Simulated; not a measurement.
# B4Nd4Gd2, PBE: a self-consistent calculation at fixed positions

Program: an electronic-structure code (development build), plane waves with its own PAW datasets. The cell is a known structure type with other elements put in, at an estimated volume. It was generated, and needn't be a real material.

## Input

Lengths are in Å, energies in eV and positions fractional. Keys for the starting density, mixing and convergence are left out.

```yaml
crystal:
  lattice:
    - [0.0, 5.263587, 3.308541]
    - [0.0, -5.263587, 3.308541]
    - [6.113139, 0.0, -3.308541]
  atoms:
    - { symbol: B, position: [0.694, 0.806, 0.25] }
    - { symbol: B, position: [0.056, 0.444, 0.25] }
    - { symbol: B, position: [0.306, 0.194, 0.75] }
    - { symbol: B, position: [0.944, 0.556, 0.75] }
    - { symbol: Nd, position: [0.74713, 0.49713, 0.99426] }
    - { symbol: Nd, position: [0.00287, 0.75287, 0.50574] }
    - { symbol: Nd, position: [0.25287, 0.50287, 0.00574] }
    - { symbol: Nd, position: [0.99713, 0.24713, 0.49426] }
    - { symbol: Gd, position: [0.375, 0.125, 0.25] }
    - { symbol: Gd, position: [0.625, 0.875, 0.75] }
kpoints:
  mp_grid: { grid: [4, 4, 3], shift: [0.5, 0.5, 0.0] }
magnetization:
  spin_polarized: false
scf:
  occupations: { method: fermi_dirac }
  lower_state_search: "off"
hamiltonian:
  pseudopotentials: { kind: paw }
  xc: pbe
basis:
  ecutwfc: 420
```

## Result

- Free energy: -48588.1405 eV per cell, -4858.8140 eV per atom (its zero depends on the PAW datasets)
- Energy extrapolated to zero smearing: -48586.5931 eV per cell
- Valence electrons: 104
- k-points at the start of the run: 16
- Spin: not polarised

Electrons near each atom are the smooth valence density's integral over a sphere (radii in Å: B 1.15, Nd 1.40, Gd 1.40). The spheres may overlap, only waves up to 11 Å⁻¹ are summed, and the values aren't ionic charges.

| Atom | Electrons |
|---|---|
| B 1 | 2.78 |
| B 2 | 2.78 |
| B 3 | 2.78 |
| B 4 | 2.78 |
| Nd 5 | 11.96 |
| Nd 6 | 11.96 |
| Nd 7 | 11.96 |
| Nd 8 | 11.96 |
| Gd 9 | 15.78 |
| Gd 10 | 15.78 |

Long-wave Fourier components of the smooth valence density, as its integral over the cell times exp(-iG·r), in electrons:

| h k l | d, Å | Re | Im |
|---|---|---|---|
| 0 1 0 | 5.093 | -3.00 | 0.00 |
| 0 1 -1 | 5.093 | -3.00 | 0.00 |
| 1 0 0 | 5.093 | 3.00 | 0.00 |
| 1 0 -1 | 5.093 | -3.00 | 0.00 |
| 1 -1 1 | 3.989 | -19.0 | 0.00 |
| 1 -1 -1 | 3.989 | 19.0 | 0.00 |
| 0 1 1 | 3.296 | -29.4 | 0.00 |
| 0 1 -2 | 3.296 | -29.4 | 0.00 |
| 1 0 1 | 3.296 | -29.4 | 0.00 |
| 1 0 -2 | 3.296 | 29.4 | 0.00 |
| 0 0 2 | 3.057 | -0.68 | 0.00 |
| 1 -2 0 | 3.005 | 6.10 | 0.00 |
| 1 -2 1 | 3.005 | -6.10 | 0.00 |
| 2 -1 0 | 3.005 | -6.10 | 0.00 |

This state isn't known to be the ground state.
